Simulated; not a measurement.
# Ta12S2, r2SCAN: a self-consistent calculation at fixed positions

Program: an electronic-structure code (development build), plane waves with its own PAW datasets. The cell matches entry 1530057 of the Crystallography Open Database, at 0.998 times its volume per atom.

## Input

Lengths are in Å, energies in eV and positions fractional. Keys for the starting density, mixing and convergence are left out.

```yaml
crystal:
  lattice:
    - [5.239166, 0.0, 0.0]
    - [-1.098606, 4.030071, -6.238625]
    - [-2.461649, 3.34777, 6.238625]
  atoms:
    - { symbol: Ta, position: [0.9972, 0.7033, 0.6281] }
    - { symbol: Ta, position: [0.0028, 0.2967, 0.3719] }
    - { symbol: S, position: [0.926, 0.418, 0.704] }
    - { symbol: S, position: [0.074, 0.582, 0.296] }
    - { symbol: Ta, position: [0.1491, 0.1487, 0.7205] }
    - { symbol: Ta, position: [0.8509, 0.8513, 0.2795] }
    - { symbol: Ta, position: [0.2287, 0.6921, 0.0648] }
    - { symbol: Ta, position: [0.7713, 0.3079, 0.9352] }
    - { symbol: Ta, position: [0.5, 0.0, 0.0] }
    - { symbol: Ta, position: [0.4427, 0.4108, 0.2238] }
    - { symbol: Ta, position: [0.5573, 0.5892, 0.7762] }
    - { symbol: Ta, position: [0.0, 0.0, 0.0] }
    - { symbol: Ta, position: [0.4727, 0.138, 0.4254] }
    - { symbol: Ta, position: [0.5273, 0.862, 0.5746] }
kpoints:
  mp_grid: { grid: [4, 3, 3], shift: [0.0, 0.5, 0.0] }
magnetization:
  spin_polarized: false
scf:
  occupations: { method: fermi_dirac }
  lower_state_search: "off"
hamiltonian:
  pseudopotentials: { kind: paw }
  xc: r2scan
basis:
  ecutwfc: 500
```

## Result

- Free energy: -121148.0124 eV per cell, -8653.4295 eV per atom (its zero depends on the PAW datasets)
- Energy extrapolated to zero smearing: -121147.8820 eV per cell
- Valence electrons: 168
- k-points at the start of the run: 19
- Spin: not polarised

Electrons near each atom are the smooth valence density's integral over a sphere (radii in Å: Ta 1.40, S 1.32). The spheres may overlap, only waves up to 11 Å⁻¹ are summed, and the values aren't ionic charges.

| Atom | Electrons |
|---|---|
| Ta 1 | 11.49 |
| Ta 2 | 11.49 |
| S 3 | 6.04 |
| S 4 | 6.04 |
| Ta 5 | 11.18 |
| Ta 6 | 11.18 |
| Ta 7 | 11.40 |
| Ta 8 | 11.40 |
| Ta 9 | 11.59 |
| Ta 10 | 11.14 |
| Ta 11 | 11.14 |
| Ta 12 | 11.61 |
| Ta 13 | 11.26 |
| Ta 14 | 11.26 |

Long-wave Fourier components of the smooth valence density, as its integral over the cell times exp(-iG·r), in electrons:

| h k l | d, Å | Re | Im |
|---|---|---|---|
| 0 1 0 | 6.501 | 8.21 | 0.00 |
| 0 1 -1 | 6.239 | 7.71 | 0.00 |
| 0 0 1 | 6.197 | 4.12 | 0.00 |
| 1 0 -1 | 4.872 | 3.15 | 0.00 |
| 1 0 0 | 4.684 | 3.73 | 0.00 |
| 1 -1 0 | 4.562 | -3.88 | 0.00 |
| 1 1 -1 | 3.985 | 1.42 | 0.00 |
| 1 -1 -1 | 3.818 | -5.83 | 0.00 |
| 0 2 -1 | 3.709 | -1.22 | 0.00 |
| 0 1 1 | 3.683 | -0.86 | 0.00 |
| 1 -1 1 | 3.545 | 0.39 | 0.00 |
| 0 1 -2 | 3.540 | 0.23 | 0.00 |
| 1 1 -2 | 3.379 | -6.90 | 0.00 |
| 1 1 0 | 3.325 | -1.70 | 0.00 |

This state isn't known to be the ground state.
